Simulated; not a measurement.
# Ag2Bi2Se4, r2SCAN: a self-consistent calculation at fixed positions

Program: an electronic-structure code (development build), plane waves with its own PAW datasets. The cell is strained, with displaced atoms. It was generated, and needn't be a real material.

## Input

Lengths are in Å, energies in eV and positions fractional. Keys for the starting density, mixing and convergence are left out.

```yaml
crystal:
  lattice:
    - [2.604857, -5.813811, -3.644528]
    - [0.028893, 2.142841, -3.538998]
    - [6.059421, 3.985808, 0.000184]
  atoms:
    - { symbol: Ag, position: [0.009321, 0.948859, 0.997236] }
    - { symbol: Ag, position: [0.496868, 0.48834, 0.007877] }
    - { symbol: Bi, position: [0.248962, 0.234239, 0.517169] }
    - { symbol: Bi, position: [0.757103, 0.709964, 0.500005] }
    - { symbol: Se, position: [0.136267, 0.601936, 0.783145] }
    - { symbol: Se, position: [0.622219, 0.120975, 0.771976] }
    - { symbol: Se, position: [0.370159, 0.866149, 0.23606] }
    - { symbol: Se, position: [0.880393, 0.388733, 0.225488] }
kpoints:
  mp_grid: { grid: [3, 5, 3], shift: [0.0, 0.0, 0.0] }
magnetization:
  spin_polarized: false
scf:
  occupations: { method: fermi_dirac }
  lower_state_search: "off"
hamiltonian:
  pseudopotentials: { kind: paw }
  xc: r2scan
basis:
  ecutwfc: 500
```

## Result

- Free energy: -61944.6663 eV per cell, -7743.0833 eV per atom (its zero depends on the PAW datasets)
- Energy extrapolated to zero smearing: -61944.6635 eV per cell
- Valence electrons: 132
- k-points at the start of the run: 23
- Spin: not polarised

Electrons near each atom are the smooth valence density's integral over a sphere (radii in Å: Ag 1.40, Bi 1.40, Se 1.40). The spheres may overlap, only waves up to 11 Å⁻¹ are summed, and the values aren't ionic charges.

| Atom | Electrons |
|---|---|
| Ag 1 | 17.93 |
| Ag 2 | 17.89 |
| Bi 3 | 12.58 |
| Bi 4 | 12.57 |
| Se 5 | 15.00 |
| Se 6 | 14.94 |
| Se 7 | 14.94 |
| Se 8 | 14.95 |

Long-wave Fourier components of the smooth valence density, as the integral over the cell of the density times exp(-iG·r), in electrons:

| h k l | d, Å | Re | Im |
|---|---|---|---|
| 1 0 0 | 7.255 | 0.34 | -2.96 |
| 0 0 1 | 6.861 | 17.8 | 0.57 |
| 1 0 -1 | 5.407 | -0.62 | -1.17 |
| 1 0 1 | 4.649 | 1.78 | -1.98 |
| 0 1 1 | 3.969 | 2.70 | 5.16 |
| 0 1 0 | 3.952 | -4.43 | 3.47 |
| 2 0 0 | 3.628 | 8.54 | -0.32 |
| 1 1 0 | 3.562 | 7.71 | 2.25 |
| 1 -1 -1 | 3.521 | 5.11 | -2.96 |
| 1 1 1 | 3.445 | -2.23 | 6.51 |
| 0 0 2 | 3.431 | -0.05 | -0.42 |
| 2 0 -1 | 3.427 | -1.65 | -0.25 |
| 1 -1 0 | 3.385 | -3.01 | -6.92 |
| 1 0 -2 | 3.299 | 0.85 | -1.26 |

This state isn't known to be the ground state.
